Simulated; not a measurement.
# Ru3CB2, PBE: a self-consistent calculation at fixed positions

Program: an electronic-structure code (development build), plane waves with its own PAW datasets. The cell is a known structure type with other elements put in, at an estimated volume. It was generated, and needn't be a real material.

## Input

Lengths are in Å, energies in eV and positions fractional. Keys for the starting density, mixing and convergence are left out.

```yaml
crystal:
  lattice:
    - [2.479381, 4.294411, 0.0]
    - [-2.479381, 4.294411, 0.0]
    - [0.0, 0.0, 2.749701]
  atoms:
    - { symbol: Ru, position: [0.5, 0.5, 0.5] }
    - { symbol: Ru, position: [0.5, 0.0, 0.5] }
    - { symbol: Ru, position: [0.0, 0.5, 0.5] }
    - { symbol: C, position: [0.0, 0.0, 0.0] }
    - { symbol: B, position: [0.3333, 0.3334, 0.0] }
    - { symbol: B, position: [0.6666, 0.6667, 0.0] }
kpoints:
  mp_grid: { grid: [4, 4, 7], shift: [0.0, 0.0, 0.0] }
magnetization:
  spin_polarized: false
scf:
  occupations: { method: fermi_dirac }
  lower_state_search: "off"
hamiltonian:
  pseudopotentials: { kind: paw }
  xc: pbe
basis:
  ecutwfc: 420
```

## Result

- Free energy: -18188.2752 eV per cell, -3031.3792 eV per atom (its zero depends on the PAW datasets)
- Energy extrapolated to zero smearing: -18188.2072 eV per cell
- Valence electrons: 58
- k-points at the start of the run: 28
- Spin: not polarised

Electrons near each atom are the smooth valence density's integral over a sphere (radii in Å: Ru 1.40, C 1.06, B 1.15). The spheres may overlap, only waves up to 11 Å⁻¹ are summed, and the values aren't ionic charges.

| Atom | Electrons |
|---|---|
| Ru 1 | 16.34 |
| Ru 2 | 16.34 |
| Ru 3 | 16.34 |
| C 4 | 3.06 |
| B 5 | 4.21 |
| B 6 | 4.21 |

Long-wave Fourier components of the smooth valence density, as its integral over the cell times exp(-iG·r), in electrons:

| h k l | d, Å | Re | Im |
|---|---|---|---|
| 0 1 0 | 4.294 | -11.4 | 0.00 |
| 1 0 0 | 4.294 | -11.4 | 0.00 |
| 1 1 0 | 4.294 | -11.4 | 0.00 |
| 0 0 1 | 2.750 | -22.1 | 0.00 |
| 1 -1 0 | 2.479 | -4.19 | 0.00 |
| 1 2 0 | 2.479 | -4.19 | 0.00 |
| 2 1 0 | 2.479 | -4.19 | 0.00 |
| 0 1 1 | 2.316 | 7.78 | 0.00 |
| 0 1 -1 | 2.316 | 7.78 | 0.00 |
| 1 0 1 | 2.316 | 7.78 | 0.00 |
| 1 0 -1 | 2.316 | 7.78 | 0.00 |
| 1 1 1 | 2.316 | 7.78 | 0.00 |
| 1 1 -1 | 2.316 | 7.78 | 0.00 |
| 0 2 0 | 2.147 | 20.0 | 0.00 |

This state isn't known to be the ground state.
